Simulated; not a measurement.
# Ni6In3, a composed functional: a self-consistent calculation at fixed positions

Program: an electronic-structure code (development build), plane waves with its own PAW datasets. The cell is a known structure type with other elements put in, then strained and with its atoms displaced. It was generated, and needn't be a real material.

## Input

Lengths are in Å, energies in eV and positions fractional. Keys for the starting density, mixing and convergence are left out.

```yaml
crystal:
  lattice:
    - [3.360034, 5.809068, -0.005512]
    - [-3.357186, 5.807423, 0.00229]
    - [-0.004123, -0.000983, 3.543927]
  atoms:
    - { symbol: Ni, position: [0.291541, 0.71578, 0.051897] }
    - { symbol: Ni, position: [0.683546, 0.03948, 0.928927] }
    - { symbol: Ni, position: [0.987273, 0.303419, 0.994851] }
    - { symbol: Ni, position: [0.59234, 0.379528, 0.511294] }
    - { symbol: Ni, position: [0.415446, 0.035879, 0.48654] }
    - { symbol: Ni, position: [0.970286, 0.634651, 0.498858] }
    - { symbol: In, position: [0.353955, 0.307914, 0.927568] }
    - { symbol: In, position: [0.676357, 0.637291, 0.081391] }
    - { symbol: In, position: [0.023318, 0.970155, 0.491376] }
kpoints:
  mp_grid: { grid: [2, 2, 4], shift: [0, 0, 0] }
magnetization:
  spin_polarized: false
scf:
  occupations: { method: fermi_dirac, width: 0.0697 }
hamiltonian:
  pseudopotentials: { kind: paw }
  xc:
    exchange: pbe
    correlation: pbe
    exx: { coeff: 0.341, omega: 0.324 }
basis:
  ecutwfc: 420
```

## Result

The hybrid ran on the mesh above. Its free energy and density were then corrected to a 3×3×5 mesh, by adding the change that a PBE run showed between the two meshes.

- Free energy: -51826.9712 eV per cell, -5758.5524 eV per atom (its zero depends on the PAW datasets)
- Valence electrons: 147
- k-points at the start of the run: 12
- Spin: not polarised

Electrons near each atom are the smooth valence density's integral over a sphere (radii in Å: Ni 1.38, In 1.40). The spheres may overlap, only waves up to 11 Å⁻¹ are summed, and the values aren't ionic charges.

| Atom | Electrons |
|---|---|
| Ni 1 | 17.75 |
| Ni 2 | 18.07 |
| Ni 3 | 17.74 |
| Ni 4 | 17.64 |
| Ni 5 | 17.71 |
| Ni 6 | 17.53 |
| In 7 | 12.18 |
| In 8 | 11.82 |
| In 9 | 11.63 |

Long-wave Fourier components of the smooth valence density, as the integral over the cell of the density times exp(-iG·r), in electrons:

| h k l | d, Å | Re | Im |
|---|---|---|---|
| 1 0 0 | 5.816 | -7.10 | 3.75 |
| 0 1 0 | 5.814 | -0.08 | -6.12 |
| 1 1 0 | 5.808 | -2.12 | 7.34 |
| 0 0 1 | 3.544 | 4.53 | 0.91 |
| 1 -1 0 | 3.359 | -18.4 | -12.3 |
| 2 1 0 | 3.355 | -10.7 | -14.3 |
| 1 2 0 | 3.354 | -11.2 | 15.6 |
| 1 0 -1 | 3.030 | 5.41 | -0.09 |
| 0 1 1 | 3.028 | 9.01 | 1.76 |
| 1 1 -1 | 3.026 | 16.5 | -4.94 |
| 1 1 1 | 3.025 | -8.27 | -13.2 |
| 0 1 -1 | 3.024 | -16.6 | -9.54 |
| 1 0 1 | 3.023 | -4.47 | -3.23 |
| 2 0 0 | 2.908 | 17.9 | 2.36 |

This state isn't known to be the ground state. Spin polarisation was switched off, and a magnetic state may lie much lower.
